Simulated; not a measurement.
# Ge4Yb4Ir4, PBE: a self-consistent calculation at fixed positions

Program: an electronic-structure code (development build), plane waves with its own PAW datasets. The cell is disordered. It was generated, and needn't be a real material.

## Input

Lengths are in Å, energies in eV and positions fractional. Keys for the starting density, mixing and convergence are left out.

```yaml
crystal:
  lattice:
    - [5.468155, -0.52231, -0.79686]
    - [0.836035, 5.818798, 0.701901]
    - [0.297182, 0.117596, 7.347932]
  atoms:
    - { symbol: Ge, position: [0.485874, 0.746806, 0.157953] }
    - { symbol: Ge, position: [0.70047, 0.753288, 0.843155] }
    - { symbol: Ge, position: [0.865355, 0.406079, 0.781019] }
    - { symbol: Ge, position: [0.448477, 0.545175, 0.48218] }
    - { symbol: Yb, position: [0.991911, 0.499532, 0.129621] }
    - { symbol: Yb, position: [0.126287, 0.905337, 0.345905] }
    - { symbol: Yb, position: [0.208571, 0.72701, 0.769112] }
    - { symbol: Yb, position: [0.509513, 0.253064, 0.206424] }
    - { symbol: Ir, position: [0.446218, 0.287074, 0.777815] }
    - { symbol: Ir, position: [0.674652, 0.897442, 0.50772] }
    - { symbol: Ir, position: [0.90566, 0.276099, 0.485884] }
    - { symbol: Ir, position: [0.123413, 0.096414, 0.968914] }
kpoints:
  mp_grid: { grid: [3, 3, 3], shift: [0.0, 0.0, 0.0] }
magnetization:
  spin_polarized: false
scf:
  occupations: { method: fermi_dirac }
  lower_state_search: "off"
hamiltonian:
  pseudopotentials: { kind: paw }
  xc: pbe
basis:
  ecutwfc: 420
```

## Result

- Free energy: -120101.2709 eV per cell, -10008.4392 eV per atom (its zero depends on the PAW datasets)
- Energy extrapolated to zero smearing: -120101.0163 eV per cell
- Valence electrons: 220
- k-points at the start of the run: 14
- Spin: not polarised

Electrons near each atom are the smooth valence density's integral over a sphere (radii in Å: Ge 1.40, Yb 1.40, Ir 1.40). The spheres may overlap, only waves up to 11 Å⁻¹ are summed, and the values aren't ionic charges.

| Atom | Electrons |
|---|---|
| Ge 1 | 13.03 |
| Ge 2 | 13.16 |
| Ge 3 | 13.52 |
| Ge 4 | 13.23 |
| Yb 5 | 22.30 |
| Yb 6 | 22.29 |
| Yb 7 | 22.24 |
| Yb 8 | 22.21 |
| Ir 9 | 15.92 |
| Ir 10 | 15.99 |
| Ir 11 | 15.91 |
| Ir 12 | 16.01 |

Long-wave Fourier components of the smooth valence density, as its integral over the cell times exp(-iG·r), in electrons:

| h k l | d, Å | Re | Im |
|---|---|---|---|
| 0 0 1 | 7.238 | 2.18 | -4.88 |
| 0 1 0 | 5.856 | -11.4 | 4.76 |
| 1 0 0 | 5.514 | 2.69 | -11.0 |
| 0 1 1 | 4.911 | -22.9 | -15.8 |
| 1 0 -1 | 4.640 | 11.0 | -13.7 |
| 0 1 -1 | 4.263 | -2.20 | 3.98 |
| 1 0 1 | 4.170 | 3.60 | -8.86 |
| 1 1 0 | 4.108 | 13.9 | -9.11 |
| 1 -1 0 | 3.927 | -14.2 | -13.5 |
| 1 -1 -1 | 3.737 | 7.56 | -19.1 |
| 0 0 2 | 3.619 | -25.5 | 9.68 |
| 1 1 1 | 3.602 | -28.1 | -6.68 |
| 1 1 -1 | 3.544 | -28.3 | -6.43 |
| 0 1 2 | 3.298 | 2.27 | 21.3 |

This state isn't known to be the ground state.
